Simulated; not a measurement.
# SmC2, PBE with spin-orbit coupling: a self-consistent calculation at fixed positions

Program: an electronic-structure code (development build), plane waves with its own PAW datasets. The cell is a known structure type with other elements put in, at an estimated volume. It was generated, and needn't be a real material.

## Input

Lengths are in Å, energies in eV and positions fractional. Keys for the starting density, mixing and convergence are left out.

```yaml
crystal:
  lattice:
    - [0.0, 2.842512, 2.842512]
    - [2.842512, 0.0, 2.842512]
    - [2.842512, 2.842512, 0.0]
  atoms:
    - { symbol: Sm, position: [0.0, 0.0, 0.0], spin: 5, spin_axis: [0.0, 0.70711, 0.70711] }
    - { symbol: C, position: [0.25, 0.25, 0.25] }
    - { symbol: C, position: [0.75, 0.75, 0.75] }
kpoints:
  mp_grid: { grid: [6, 6, 6], shift: [0.0, 0.0, 0.0] }
magnetization:
  noncollinear: true
  spin_orbit: true
scf:
  occupations: { method: fermi_dirac }
hamiltonian:
  pseudopotentials: { kind: paw_fr }
  xc: pbe
basis:
  ecutwfc: 420
```

## Result

- Free energy: -8749.7538 eV per cell, -2916.5846 eV per atom (its zero depends on the PAW datasets)
- Energy extrapolated to zero smearing: -8749.6591 eV per cell
- Valence electrons: 24
- k-points at the start of the run: 46
- Spin: spinor wavefunctions
- Total spin moment of the cell: about (0.0, 3.6, 3.6) μB

Electrons near each atom are the smooth valence density's integral over a sphere (radii in Å: Sm 1.40, C 1.06). The spheres may overlap, only waves up to 11 Å⁻¹ are summed, and the values aren't ionic charges. The spin moments are the program's own, under a smooth weight round each atom that overlaps its neighbours', so an atom can show some of a neighbour's spin and they needn't add up to the total.

| Atom | Electrons | Spin moment (x, y, z), μB |
|---|---|---|
| Sm 1 | 13.96 | 0.00, 3.37, 3.37 |
| C 2 | 3.36 | 0.00, 0.07, 0.07 |
| C 3 | 3.36 | 0.00, 0.07, 0.07 |

Long-wave Fourier components of the smooth valence density, as its integral over the cell times exp(-iG·r), in electrons:

| h k l | d, Å | Re | Im |
|---|---|---|---|
| 0 0 1 | 3.282 | 9.41 | 0.00 |
| 0 1 0 | 3.282 | 9.41 | 0.00 |
| 1 0 0 | 3.282 | 9.40 | 0.00 |
| 1 1 1 | 3.282 | 9.40 | 0.00 |
| 0 1 1 | 2.842 | 3.94 | 0.00 |
| 1 0 1 | 2.842 | 3.94 | 0.00 |
| 1 1 0 | 2.842 | 3.94 | 0.00 |
| 1 2 1 | 2.010 | 7.33 | 0.00 |
| 2 1 1 | 2.010 | 7.32 | 0.00 |
| 0 1 -1 | 2.010 | 7.33 | 0.00 |
| 1 0 -1 | 2.010 | 7.33 | 0.00 |
| 1 1 2 | 2.010 | 7.33 | 0.00 |
| 1 -1 0 | 2.010 | 7.33 | 0.00 |
| 0 1 2 | 1.714 | 3.67 | 0.00 |

This state isn't known to be the ground state. An open f shell has many self-consistent states, and a run often ends in a higher one.
